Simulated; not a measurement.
# RbSm2Zn2Te6, PBE: a self-consistent calculation at fixed positions

Program: an electronic-structure code (development build), plane waves with its own PAW datasets. The cell is a crystal's, with a point defect. It was generated, and needn't be a real material.

## Input

Lengths are in Å, energies in eV and positions fractional. Keys for the starting density, mixing and convergence are left out.

```yaml
crystal:
  lattice:
    - [4.362371, -0.017228, 0.04683]
    - [2.213578, -8.233232, -0.259693]
    - [-0.124255, -0.399527, -11.451504]
  symmetry: { detect: false, time_reversal: true }
  atoms:
    - { symbol: Rb, position: [0.761812, 0.500074, 0.76236] }
    - { symbol: Sm, position: [0.999422, 0.983766, 0.994471], spin: 5.0 }
    - { symbol: Sm, position: [0.034146, 0.004544, 0.511911], spin: 5.0 }
    - { symbol: Zn, position: [0.446266, 0.070246, 0.762683] }
    - { symbol: Zn, position: [0.501809, 0.928708, 0.26081] }
    - { symbol: Te, position: [0.291041, 0.276808, 0.952916] }
    - { symbol: Te, position: [0.675671, 0.707617, 0.438192] }
    - { symbol: Te, position: [0.652689, 0.712935, 0.062411] }
    - { symbol: Te, position: [0.357275, 0.240418, 0.538961] }
    - { symbol: Te, position: [0.063076, 0.890733, 0.767128] }
    - { symbol: Te, position: [0.889168, 0.159251, 0.249217] }
kpoints:
  mp_grid: { grid: [4, 3, 2], shift: [0.5, 0.0, 0.5] }
magnetization:
  spin_polarized: true
scf:
  occupations: { method: methfessel_paxton, width: 0.0296 }
  lower_state_search: "off"
hamiltonian:
  pseudopotentials: { kind: paw }
  xc: pbe
basis:
  ecutwfc: 420
```

## Result

- Free energy: -68281.8381 eV per cell, -6207.4398 eV per atom (its zero depends on the PAW datasets)
- Energy extrapolated to zero smearing: -68281.8381 eV per cell
- Valence electrons: 161
- k-points at the start of the run: 12
- Spin: collinear
- Total spin moment of the cell: about 10.0 μB

Electrons near each atom are the smooth valence density's integral over a sphere (radii in Å: Rb 1.40, Sm 1.40, Zn 1.40, Te 1.40). The spheres may overlap, only waves up to 11 Å⁻¹ are summed, and the values aren't ionic charges. The spin moments are the program's own, from other spheres that don't overlap.

| Atom | Electrons | Spin moment, μB |
|---|---|---|
| Rb 1 | 7.46 | -0.01 |
| Sm 2 | 13.72 | 5.35 |
| Sm 3 | 13.74 | 5.36 |
| Zn 4 | 11.19 | 0.00 |
| Zn 5 | 11.02 | 0.00 |
| Te 6 | 14.09 | -0.12 |
| Te 7 | 14.04 | -0.03 |
| Te 8 | 14.05 | -0.24 |
| Te 9 | 14.18 | -0.09 |
| Te 10 | 14.33 | -0.05 |
| Te 11 | 14.03 | -0.06 |

Long-wave Fourier components of the smooth valence density, as its integral over the cell times exp(-iG·r), in electrons:

| h k l | d, Å | Re | Im |
|---|---|---|---|
| 0 0 1 | 11.429 | 2.33 | 6.31 |
| 0 1 0 | 8.210 | 51.6 | -2.65 |
| 0 1 1 | 6.898 | 4.61 | 2.11 |
| 0 1 -1 | 6.459 | -8.48 | 2.72 |
| 0 0 2 | 5.715 | 13.8 | 7.07 |
| 0 1 2 | 4.851 | -10.7 | 0.52 |
| 0 1 -2 | 4.545 | -9.37 | -1.44 |
| 1 1 0 | 4.225 | -11.5 | -15.7 |
| 1 0 0 | 4.206 | 1.11 | 2.80 |
| 0 2 0 | 4.105 | -6.32 | -6.23 |
| 1 0 -1 | 3.998 | -18.5 | -6.46 |
| 1 1 -1 | 3.967 | 16.6 | 0.61 |
| 1 1 1 | 3.958 | -13.9 | 2.02 |
| 0 2 1 | 3.951 | -11.1 | 23.9 |

A later search on this cell and these settings reached a state 2.6 meV per atom lower, so the state above isn't the ground state. An open f shell has many self-consistent states, and a run often ends in a higher one.
